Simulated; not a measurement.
# Ge2Te2Hf2, PBE: a self-consistent calculation at fixed positions

Program: an electronic-structure code (development build), plane waves with its own PAW datasets. The cell is a known structure type with other elements put in, at an estimated volume. It was generated, and needn't be a real material.

## Input

Lengths are in Å, energies in eV and positions fractional. Keys for the starting density, mixing and convergence are left out.

```yaml
crystal:
  lattice:
    - [3.879112, 0.0, 0.0]
    - [0.0, 3.879112, 0.0]
    - [0.0, 0.0, 8.628165]
  atoms:
    - { symbol: Ge, position: [0.0, 0.0, 0.0] }
    - { symbol: Ge, position: [0.5, 0.5, 0.0] }
    - { symbol: Te, position: [0.0, 0.5, 0.628] }
    - { symbol: Te, position: [0.5, 0.0, 0.372] }
    - { symbol: Hf, position: [0.0, 0.5, 0.249] }
    - { symbol: Hf, position: [0.5, 0.0, 0.751] }
kpoints:
  mp_grid: { grid: [5, 5, 2], shift: [0.0, 0.0, 0.0] }
magnetization:
  spin_polarized: false
scf:
  occupations: { method: fermi_dirac, width: 0.1454 }
  lower_state_search: "off"
hamiltonian:
  pseudopotentials: { kind: paw }
  xc: pbe
basis:
  ecutwfc: 420
```

## Result

- Free energy: -53996.5416 eV per cell, -8999.4236 eV per atom (its zero depends on the PAW datasets)
- Energy extrapolated to zero smearing: -53996.4810 eV per cell
- Valence electrons: 112
- k-points at the start of the run: 12
- Spin: not polarised

Electrons near each atom are the smooth valence density's integral over a sphere (radii in Å: Ge 1.40, Te 1.40, Hf 1.40). The spheres may overlap, only waves up to 11 Å⁻¹ are summed, and the values aren't ionic charges.

| Atom | Electrons |
|---|---|
| Ge 1 | 13.02 |
| Ge 2 | 13.02 |
| Te 3 | 14.27 |
| Te 4 | 14.27 |
| Hf 5 | 23.93 |
| Hf 6 | 23.93 |

Long-wave Fourier components of the smooth valence density, as its integral over the cell times exp(-iG·r), in electrons:

| h k l | d, Å | Re | Im |
|---|---|---|---|
| 0 0 1 | 8.628 | 6.28 | 0.00 |
| 0 0 2 | 4.314 | -19.8 | 0.00 |
| 0 1 1 | 3.538 | 0.00 | 22.8 |
| 0 1 -1 | 3.538 | 0.00 | -22.8 |
| 1 0 1 | 3.538 | 0.00 | -22.8 |
| 1 0 -1 | 3.538 | 0.00 | 22.8 |
| 0 1 2 | 2.885 | 0.00 | 18.6 |
| 0 1 -2 | 2.885 | 0.00 | -18.6 |
| 1 0 2 | 2.885 | 0.00 | -18.6 |
| 1 0 -2 | 2.885 | 0.00 | 18.6 |
| 0 0 3 | 2.876 | 31.5 | 0.00 |
| 1 1 0 | 2.743 | -31.5 | 0.00 |
| 1 -1 0 | 2.743 | -31.5 | 0.00 |
| 1 1 1 | 2.614 | 29.0 | 0.00 |

This state isn't known to be the ground state.
